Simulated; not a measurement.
# PtIn2, a composed functional: a self-consistent calculation at fixed positions

Program: an electronic-structure code (development build), plane waves with its own PAW datasets. The cell is strained, with displaced atoms. It was generated, and needn't be a real material.

## Input

Lengths are in Å, energies in eV and positions fractional. Keys for the starting density, mixing and convergence are left out.

```yaml
crystal:
  lattice:
    - [-0.021587, 3.179955, 3.178557]
    - [3.151744, -0.020459, 3.177429]
    - [3.137599, 3.164683, -0.006315]
  atoms:
    - { symbol: Pt, position: [0.04604, 0.987571, 0.961587] }
    - { symbol: In, position: [0.259953, 0.324807, 0.230224] }
    - { symbol: In, position: [0.634386, 0.852431, 0.736339] }
kpoints:
  mp_grid: { grid: [5, 5, 5], shift: [0.5, 0.0, 0.5] }
magnetization:
  spin_polarized: false
scf:
  occupations: { method: fermi_dirac }
  lower_state_search: "off"
hamiltonian:
  pseudopotentials: { kind: paw }
  xc: { exchange: r2scan, correlation: pbe }
basis:
  ecutwfc: 500
```

## Result

- Free energy: -23757.1919 eV per cell, -7919.0640 eV per atom (its zero depends on the PAW datasets)
- Energy extrapolated to zero smearing: -23757.1756 eV per cell
- Valence electrons: 44
- k-points at the start of the run: 63
- Spin: not polarised

Electrons near each atom are the smooth valence density's integral over a sphere (radii in Å: Pt 1.40, In 1.40). The spheres may overlap, only waves up to 11 Å⁻¹ are summed, and the values aren't ionic charges.

| Atom | Electrons |
|---|---|
| Pt 1 | 17.47 |
| In 2 | 11.65 |
| In 3 | 11.92 |

Long-wave Fourier components of the smooth valence density, as its integral over the cell times exp(-iG·r), in electrons:

| h k l | d, Å | Re | Im |
|---|---|---|---|
| 1 0 0 | 3.679 | 5.89 | -5.96 |
| 0 1 0 | 3.677 | 14.1 | 0.26 |
| 0 0 1 | 3.655 | 12.7 | 3.10 |
| 1 1 1 | 3.645 | 17.7 | -0.20 |
| 1 0 1 | 3.182 | -1.85 | -6.82 |
| 1 1 0 | 3.181 | -3.44 | 0.94 |
| 0 1 1 | 3.155 | -3.23 | 10.5 |
| 1 -1 0 | 2.253 | 13.4 | 4.84 |
| 0 1 -1 | 2.252 | 16.4 | -8.09 |
| 2 1 1 | 2.248 | 15.8 | -0.23 |
| 1 0 -1 | 2.243 | 16.4 | -1.63 |
| 1 2 1 | 2.238 | 16.1 | -5.99 |
| 1 1 2 | 2.228 | 17.9 | 1.87 |
| 1 -1 1 | 1.924 | 3.65 | -4.17 |

This state isn't known to be the ground state.
